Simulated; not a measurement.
# Co2ErB2, PBE +U: a self-consistent calculation at fixed positions

Program: an electronic-structure code (development build), plane waves with its own PAW datasets. The cell is a known structure type with other elements put in, at an estimated volume. It was generated, and needn't be a real material.

## Input

Lengths are in Å, energies in eV and positions fractional. Keys for the starting density, mixing and convergence are left out.

```yaml
crystal:
  lattice:
    - [0.0, 3.47181328, 0.0]
    - [3.47181328, 0.0, 0.0]
    - [1.73590614, 1.73590614, -4.59671226]
  atoms:
    - { symbol: Co, position: [0.75, 0.25, 0.5], spin: 3.0 }
    - { symbol: Co, position: [0.25, 0.75, 0.5], spin: 3.0 }
    - { symbol: Er, position: [0.0, 0.0, 0.0], spin: -3.0 }
    - { symbol: B, position: [0.375, 0.375, 0.25] }
    - { symbol: B, position: [0.625, 0.625, 0.75] }
  symmetry: { detect: false, time_reversal: true }
kpoints:
  mp_grid: { grid: [6, 6, 4], shift: [0.0, 0.0, 0.5] }
magnetization:
  spin_polarized: true
scf:
  occupations: { method: fermi_dirac }
  lower_state_search: "off"
hamiltonian:
  pseudopotentials: { kind: paw }
  xc: pbe
  hubbard:
    projectors: all-electron-ortho-atomic
    sites:
      - { species: Co, l: d, u_eff: 2.66 }
      - { species: Er, l: f, u_eff: 7.16 }
basis:
  ecutwfc: 420
```

## Result

- Free energy: -22648.7954 eV per cell, -4529.7591 eV per atom (its zero depends on the PAW datasets)
- Energy extrapolated to zero smearing: -22648.7570 eV per cell
- Valence electrons: 62
- k-points at the start of the run: 72
- Spin: collinear
- Total spin moment of the cell: about -3.0 μB

Electrons near each atom are the smooth valence density's integral over a sphere (radii in Å: Co 1.39, Er 1.40, B 1.15). The spheres may overlap, only waves up to 11 Å⁻¹ are summed, and the values aren't ionic charges. The spin moments are the program's own, from other spheres that don't overlap.

| Atom | Electrons | Spin moment, μB |
|---|---|---|
| Co 1 | 17.49 | 0.01 |
| Co 2 | 17.49 | 0.01 |
| Er 3 | 19.96 | -3.02 |
| B 4 | 2.93 | 0.00 |
| B 5 | 2.93 | 0.00 |

Long-wave Fourier components of the smooth valence density, as its integral over the cell times exp(-iG·r), in electrons:

| h k l | d, Å | Re | Im |
|---|---|---|---|
| 0 0 1 | 4.597 | -11.9 | 0.00 |
| 0 1 0 | 3.248 | 12.9 | 0.00 |
| 1 0 0 | 3.248 | 12.9 | 0.00 |
| 0 1 1 | 3.248 | 12.9 | 0.00 |
| 1 0 1 | 3.248 | 12.9 | 0.00 |
| 1 -1 0 | 2.455 | -8.23 | 0.00 |
| 1 1 1 | 2.455 | -8.23 | 0.00 |
| 0 0 2 | 2.298 | 31.3 | 0.00 |
| 0 1 -1 | 2.297 | 12.7 | 0.00 |
| 1 0 -1 | 2.297 | 12.7 | 0.00 |
| 0 1 2 | 2.297 | 12.7 | 0.00 |
| 1 0 2 | 2.297 | 12.7 | 0.00 |
| 1 1 0 | 2.166 | 31.4 | 0.00 |
| 1 -1 1 | 2.166 | 31.4 | 0.00 |

This state isn't known to be the ground state. An open f shell has many self-consistent states, and a run often ends in a higher one.
